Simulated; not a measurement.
# N2Tl4O8, a composed functional: a self-consistent calculation at fixed positions

Program: an electronic-structure code (development build), plane waves with its own PAW datasets. The cell is a known structure type with other elements put in, then strained and with its atoms displaced. It was generated, and needn't be a real material.

## Input

Lengths are in Å, energies in eV and positions fractional. Keys for the starting density, mixing and convergence are left out.

```yaml
crystal:
  lattice:
    - [-0.004108, -0.008994, 5.49137]
    - [3.9961, -4.001636, 2.749251]
    - [4.013403, 4.014832, -2.755246]
  atoms:
    - { symbol: "N", position: [0.157477, 0.994882, 0.992153] }
    - { symbol: "N", position: [0.663581, 0.996608, 0.996329] }
    - { symbol: Tl, position: [0.339313, 0.824827, 0.509539] }
    - { symbol: Tl, position: [0.162983, 0.498058, 0.817927] }
    - { symbol: Tl, position: [0.673086, 0.157209, 0.513757] }
    - { symbol: Tl, position: [0.845374, 0.496405, 0.176804] }
    - { symbol: O, position: [0.836297, 0.901892, 0.301456] }
    - { symbol: O, position: [0.732645, 0.692948, 0.87997] }
    - { symbol: O, position: [0.450121, 0.101138, 0.699069] }
    - { symbol: O, position: [0.554772, 0.301787, 0.100456] }
    - { symbol: O, position: [0.255239, 0.108198, 0.296374] }
    - { symbol: O, position: [0.363237, 0.68677, 0.103841] }
    - { symbol: O, position: [0.053912, 0.907906, 0.689409] }
    - { symbol: O, position: [0.950081, 0.29269, 0.886756] }
kpoints:
  mp_grid: { grid: [4, 3, 3], shift: [0.5, 0.5, 0.5] }
magnetization:
  spin_polarized: false
scf:
  occupations: { method: fermi_dirac, width: 0.1345 }
  lower_state_search: "off"
hamiltonian:
  pseudopotentials: { kind: paw }
  xc: { exchange: r2scan, correlation: pbe }
basis:
  ecutwfc: 500
```

## Result

- Free energy: -51115.3116 eV per cell, -3651.0937 eV per atom (its zero depends on the PAW datasets)
- Energy extrapolated to zero smearing: -51115.1740 eV per cell
- Valence electrons: 110
- k-points at the start of the run: 18
- Spin: not polarised

Electrons near each atom are the smooth valence density's integral over a sphere (radii in Å: N 1.02, Tl 1.40, O 0.95). The spheres may overlap, only waves up to 11 Å⁻¹ are summed, and the values aren't ionic charges.

| Atom | Electrons |
|---|---|
| N 1 | 4.31 |
| N 2 | 4.30 |
| Tl 3 | 11.35 |
| Tl 4 | 11.32 |
| Tl 5 | 11.59 |
| Tl 6 | 11.29 |
| O 7 | 5.61 |
| O 8 | 5.58 |
| O 9 | 5.64 |
| O 10 | 5.58 |
| O 11 | 5.57 |
| O 12 | 5.58 |
| O 13 | 5.71 |
| O 14 | 5.59 |

Long-wave Fourier components of the smooth valence density, as its integral over the cell times exp(-iG·r), in electrons:

| h k l | d, Å | Re | Im |
|---|---|---|---|
| 0 0 1 | 5.672 | 6.85 | 2.57 |
| 0 1 0 | 5.654 | 8.95 | -0.38 |
| 1 1 -1 | 4.536 | 0.22 | -1.87 |
| 1 0 -1 | 4.532 | -1.12 | 0.00 |
| 1 1 0 | 4.526 | -0.50 | -0.57 |
| 1 0 0 | 4.522 | -0.48 | 0.68 |
| 0 1 1 | 4.005 | -19.2 | -0.01 |
| 0 1 -1 | 4.004 | -19.2 | -1.88 |
| 1 1 -2 | 3.007 | 15.8 | 10.5 |
| 1 0 -2 | 3.007 | -14.4 | -8.52 |
| 1 2 -1 | 3.000 | -16.3 | -11.5 |
| 1 1 1 | 2.999 | -12.8 | -7.64 |
| 1 0 1 | 2.998 | 13.7 | 7.63 |
| 1 2 0 | 2.997 | 15.6 | 9.44 |

This state isn't known to be the ground state.
